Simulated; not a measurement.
# SnMnF6, r2SCAN +U: a self-consistent calculation at fixed positions

Program: an electronic-structure code (development build), plane waves with its own PAW datasets. The cell is strained, with displaced atoms. It was generated, and needn't be a real material.

## Input

Lengths are in Å, energies in eV and positions fractional. Keys for the starting density, mixing and convergence are left out.

```yaml
crystal:
  lattice:
    - [2.676042, 4.690172, -0.047074]
    - [-2.538742, 4.610902, 0.011178]
    - [-0.096502, -3.118409, 4.568208]
  atoms:
    - { symbol: Sn, position: [0.060369, 0.017254, 0.011577] }
    - { symbol: Mn, position: [0.499038, 0.520899, 0.520052], spin: -1.48 }
    - { symbol: F, position: [0.471137, 0.769483, 0.293718] }
    - { symbol: F, position: [0.077665, 0.422976, 0.292442] }
    - { symbol: F, position: [0.858028, 0.979827, 0.245385] }
    - { symbol: F, position: [0.573298, 0.205004, 0.792581] }
    - { symbol: F, position: [0.969005, 0.525764, 0.717928] }
    - { symbol: F, position: [0.203306, 0.027487, 0.740108] }
kpoints:
  mp_grid: { grid: [4, 4, 4], shift: [0.0, 0.0, 0.5] }
magnetization:
  spin_polarized: true
scf:
  occupations: { method: fermi_dirac }
  lower_state_search: "off"
hamiltonian:
  pseudopotentials: { kind: paw }
  xc: r2scan
  hubbard:
    projectors: all-electron-ortho-atomic
    sites: [{ species: Mn, l: d, u_eff: 4.69 }]
basis:
  ecutwfc: 500
```

## Result

- Free energy: -14802.1570 eV per cell, -1850.2696 eV per atom (its zero depends on the PAW datasets)
- Valence electrons: 71
- Spin: collinear
- Total spin moment of the cell: about -5.0 μB

Electrons near each atom are the smooth valence density's integral over a sphere (radii in Å: Sn 1.40, Mn 1.40, F 0.96). The spheres may overlap, only waves up to 11 Å⁻¹ are summed, and the values aren't ionic charges. The spin moments are the program's own, from other spheres that don't overlap.

| Atom | Electrons | Spin moment, μB |
|---|---|---|
| Sn 1 | 12.14 | 0.00 |
| Mn 2 | 13.55 | -4.31 |
| F 3 | 6.71 | -0.01 |
| F 4 | 6.75 | -0.01 |
| F 5 | 6.67 | 0.00 |
| F 6 | 6.66 | 0.00 |
| F 7 | 6.66 | -0.01 |
| F 8 | 6.68 | -0.01 |

Eigenvalues of the Hubbard occupation matrices (spin up; spin down):

- Mn 2 3d: 0.01 0.01 0.01 0.03 0.05; 0.99 0.99 1.00 1.00 1.00

Long-wave Fourier components of the smooth valence density, as its integral over the cell times exp(-iG·r), in electrons:

| h k l | d, Å | Re | Im |
|---|---|---|---|
| 0 0 1 | 4.555 | -5.01 | 0.86 |
| 1 1 -1 | 4.411 | 0.62 | 1.94 |
| 1 0 0 | 4.334 | 3.10 | -4.85 |
| 0 1 0 | 4.285 | 1.28 | -1.48 |
| 1 0 -1 | 3.861 | 14.9 | 1.63 |
| 1 1 0 | 3.831 | 12.8 | -6.85 |
| 0 1 -1 | 3.726 | 13.7 | -3.03 |
| 1 1 -2 | 2.763 | 21.9 | -0.17 |
| 0 1 1 | 2.739 | 27.2 | -5.88 |
| 1 0 1 | 2.714 | 16.7 | -3.40 |
| 2 1 -1 | 2.700 | -2.62 | -2.41 |
| 1 2 -1 | 2.630 | 1.63 | -2.94 |
| 1 -1 0 | 2.606 | 9.62 | 1.90 |
| 1 0 -2 | 2.375 | -7.41 | 1.59 |

This state isn't known to be the ground state.
